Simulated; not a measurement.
# As, a composed functional: a self-consistent calculation at fixed positions

Program: an electronic-structure code (development build), plane waves with its own PAW datasets. The system is an isolated atom, molecule or cluster in a periodic box.

## Input

Lengths are in Å, energies in eV and positions fractional. Keys for the starting density, mixing and convergence are left out.

```yaml
crystal:
  lattice:
    - [8.887405, 0.0, 0.0]
    - [0.0, 11.181999, 0.0]
    - [0.0, 0.0, 9.89639]
  atoms:
    - { symbol: As, position: [0.517913, 0.554261, 0.699903] }
kpoints:
  mp_grid: { grid: [1, 1, 1], shift: [0.0, 0.0, 0.0] }
magnetization:
  spin_polarized: false
scf:
  occupations: { method: gaussian, width: 0.1187 }
  lower_state_search: "off"
hamiltonian:
  pseudopotentials: { kind: paw }
  xc: { exchange: b88, correlation: none }
basis:
  ecutwfc: 420
```

## Result

- Free energy: -4819.8145 eV per cell, -4819.8145 eV per atom (its zero depends on the PAW datasets)
- Energy extrapolated to zero smearing: -4819.7140 eV per cell
- Valence electrons: 15
- k-points at the start of the run: 1
- Spin: not polarised

Electrons near each atom are the smooth valence density's integral over a sphere (radii in Å: As 1.40). The spheres may overlap, only waves up to 11 Å⁻¹ are summed, and the values aren't ionic charges.

| Atom | Electrons |
|---|---|
| As 1 | 13.39 |

Long-wave Fourier components of the smooth valence density, as its integral over the cell times exp(-iG·r), in electrons:

| h k l | d, Å | Re | Im |
|---|---|---|---|
| 0 1 0 | 11.182 | -13.6 | 4.82 |
| 0 0 1 | 9.896 | -4.42 | 13.6 |
| 1 0 0 | 8.887 | -14.0 | 1.58 |
| 0 1 1 | 7.411 | -0.36 | -13.8 |
| 0 1 -1 | 7.411 | 8.39 | 10.9 |
| 1 1 0 | 6.957 | 12.2 | -5.96 |
| 1 -1 0 | 6.957 | 13.3 | 3.08 |
| 1 0 1 | 6.612 | 2.71 | -13.2 |
| 1 0 -1 | 6.612 | 5.59 | 12.3 |
| 1 1 1 | 5.692 | 1.80 | 12.9 |
| 1 1 -1 | 5.692 | -9.06 | -9.38 |
| 1 -1 1 | 5.692 | -6.74 | 11.2 |
| 1 -1 -1 | 5.692 | -1.12 | -13.0 |
| 0 2 0 | 5.591 | 10.1 | -8.18 |

This state isn't known to be the ground state.
